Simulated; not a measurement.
# EuGeS4Li2, PBE: a self-consistent calculation at fixed positions

Program: an electronic-structure code (development build), plane waves with its own PAW datasets. The cell matches entry 4000111 of the Crystallography Open Database, at 1.008 times its volume per atom.

## Input

Lengths are in Å, energies in eV and positions fractional. Keys for the starting density, mixing and convergence are left out.

```yaml
crystal:
  lattice:
    - [-3.281164, 3.281164, 3.858364]
    - [3.281164, -3.281164, 3.858364]
    - [3.281164, 3.281164, -3.858364]
  atoms:
    - { symbol: Eu, position: [0.0, 0.0, 0.0] }
    - { symbol: Ge, position: [0.5, 0.5, 0.0] }
    - { symbol: S, position: [0.46722, 0.46722, 0.60724] }
    - { symbol: S, position: [0.53278, 0.14002, 0.0] }
    - { symbol: S, position: [0.85998, 0.85998, 0.39276] }
    - { symbol: S, position: [0.14002, 0.53278, 0.0] }
    - { symbol: Li, position: [0.75, 0.25, 0.5] }
    - { symbol: Li, position: [0.25, 0.75, 0.5] }
kpoints:
  mp_grid: { grid: [4, 4, 4], shift: [0.5, 0.5, 0.5] }
magnetization:
  spin_polarized: false
scf:
  occupations: { method: fermi_dirac }
  lower_state_search: "off"
hamiltonian:
  pseudopotentials: { kind: paw }
  xc: pbe
basis:
  ecutwfc: 420
```

## Result

- Free energy: -17081.9659 eV per cell, -2135.2457 eV per atom (its zero depends on the PAW datasets)
- Energy extrapolated to zero smearing: -17081.4899 eV per cell
- Valence electrons: 61
- k-points at the start of the run: 11
- Spin: not polarised

Electrons near each atom are the smooth valence density's integral over a sphere (radii in Å: Eu 1.40, Ge 1.40, S 1.32, Li 1.40). The spheres may overlap, only waves up to 11 Å⁻¹ are summed, and the values aren't ionic charges.

| Atom | Electrons |
|---|---|
| Eu 1 | 14.66 |
| Ge 2 | 13.43 |
| S 3 | 5.40 |
| S 4 | 5.40 |
| S 5 | 5.40 |
| S 6 | 5.40 |
| Li 7 | 2.82 |
| Li 8 | 2.82 |

Long-wave Fourier components of the smooth valence density, as its integral over the cell times exp(-iG·r), in electrons:

| h k l | d, Å | Re | Im |
|---|---|---|---|
| 0 1 0 | 4.999 | -1.64 | 0.00 |
| 0 1 -1 | 4.999 | -1.64 | 0.00 |
| 1 0 0 | 4.999 | -1.64 | 0.00 |
| 1 0 -1 | 4.999 | -1.64 | 0.00 |
| 0 0 1 | 4.640 | 21.7 | 0.00 |
| 1 -1 0 | 4.640 | 21.7 | 0.00 |
| 1 1 -1 | 3.858 | 11.2 | 0.00 |
| 1 -1 1 | 3.281 | 14.7 | 0.00 |
| 1 -1 -1 | 3.281 | 14.7 | 0.00 |
| 0 2 -1 | 2.967 | 22.3 | -8.29 |
| 1 1 0 | 2.967 | 22.3 | 8.29 |
| 1 1 -2 | 2.967 | 22.3 | 8.29 |
| 2 0 -1 | 2.967 | 22.3 | -8.29 |
| 0 1 1 | 2.743 | 1.07 | -4.62 |

This state isn't known to be the ground state.
